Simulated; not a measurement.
# SbNi2Yb3N6, a composed functional: a self-consistent calculation at fixed positions

Program: an electronic-structure code (development build), plane waves with its own PAW datasets. The cell is a known structure type with other elements put in, then strained and with its atoms displaced. It was generated, and needn't be a real material.

## Input

Lengths are in Å, energies in eV and positions fractional. Keys for the starting density, mixing and convergence are left out.

```yaml
crystal:
  lattice:
    - [2.695166, 4.649868, 0.029864]
    - [2.926531, -4.783581, -0.020824]
    - [1.876981, -0.072294, -5.199607]
  atoms:
    - { symbol: Sb, position: [0.986974, 0.977708, 0.022718] }
    - { symbol: Ni, position: [0.361996, 0.67777, 0.947969] }
    - { symbol: Ni, position: [0.679373, 0.350615, 0.00063] }
    - { symbol: Yb, position: [0.157279, 0.826885, 0.515142] }
    - { symbol: Yb, position: [0.798236, 0.133203, 0.51286] }
    - { symbol: Yb, position: [0.489373, 0.507797, 0.495464] }
    - { symbol: "N", position: [0.81097, 0.787964, 0.765086] }
    - { symbol: "N", position: [0.211787, 0.224846, 0.242356] }
    - { symbol: "N", position: [0.38854, 0.059328, 0.74269] }
    - { symbol: "N", position: [0.943734, 0.606243, 0.250123] }
    - { symbol: "N", position: [0.559341, 0.918144, 0.233352] }
    - { symbol: "N", position: [0.087743, 0.407651, 0.789978] }
kpoints:
  mp_grid: { grid: [4, 4, 4], shift: [0.5, 0.0, 0.5] }
magnetization:
  spin_polarized: false
scf:
  occupations: { method: fermi_dirac, width: 0.0612 }
  lower_state_search: "off"
hamiltonian:
  pseudopotentials: { kind: paw }
  xc: { exchange: rpw86, correlation: lyp }
basis:
  ecutwfc: 420
```

## Result

- Free energy: -62160.0426 eV per cell, -5180.0036 eV per atom (its zero depends on the PAW datasets)
- Energy extrapolated to zero smearing: -62159.9788 eV per cell
- Valence electrons: 153
- k-points at the start of the run: 32
- Spin: not polarised

Electrons near each atom are the smooth valence density's integral over a sphere (radii in Å: Sb 1.40, Ni 1.38, Yb 1.40, N 1.02). The spheres may overlap, only waves up to 11 Å⁻¹ are summed, and the values aren't ionic charges.

| Atom | Electrons |
|---|---|
| Sb 1 | 13.58 |
| Ni 2 | 17.67 |
| Ni 3 | 17.44 |
| Yb 4 | 22.84 |
| Yb 5 | 22.56 |
| Yb 6 | 22.42 |
| N 7 | 5.10 |
| N 8 | 4.93 |
| N 9 | 4.99 |
| N 10 | 4.92 |
| N 11 | 4.92 |
| N 12 | 4.91 |

Long-wave Fourier components of the smooth valence density, as its integral over the cell times exp(-iG·r), in electrons:

| h k l | d, Å | Re | Im |
|---|---|---|---|
| 0 0 1 | 5.202 | -16.4 | 6.29 |
| 1 -1 0 | 4.712 | -2.66 | 1.39 |
| 0 1 0 | 4.696 | 0.42 | 7.71 |
| 1 0 0 | 4.531 | -5.46 | 1.98 |
| 0 1 1 | 4.177 | -12.4 | -2.31 |
| 1 0 1 | 4.030 | 2.17 | 0.59 |
| 1 -1 -1 | 3.511 | 0.75 | 3.04 |
| 1 -1 1 | 3.474 | -6.30 | -5.58 |
| 0 1 -1 | 3.053 | -3.66 | -0.86 |
| 1 0 -1 | 3.018 | -5.64 | 3.99 |
| 1 1 1 | 2.763 | -14.8 | -6.46 |
| 1 -2 0 | 2.752 | -13.4 | 0.53 |
| 2 -1 0 | 2.653 | -9.21 | -11.6 |
| 1 1 0 | 2.644 | 58.9 | 4.33 |

This state isn't known to be the ground state.
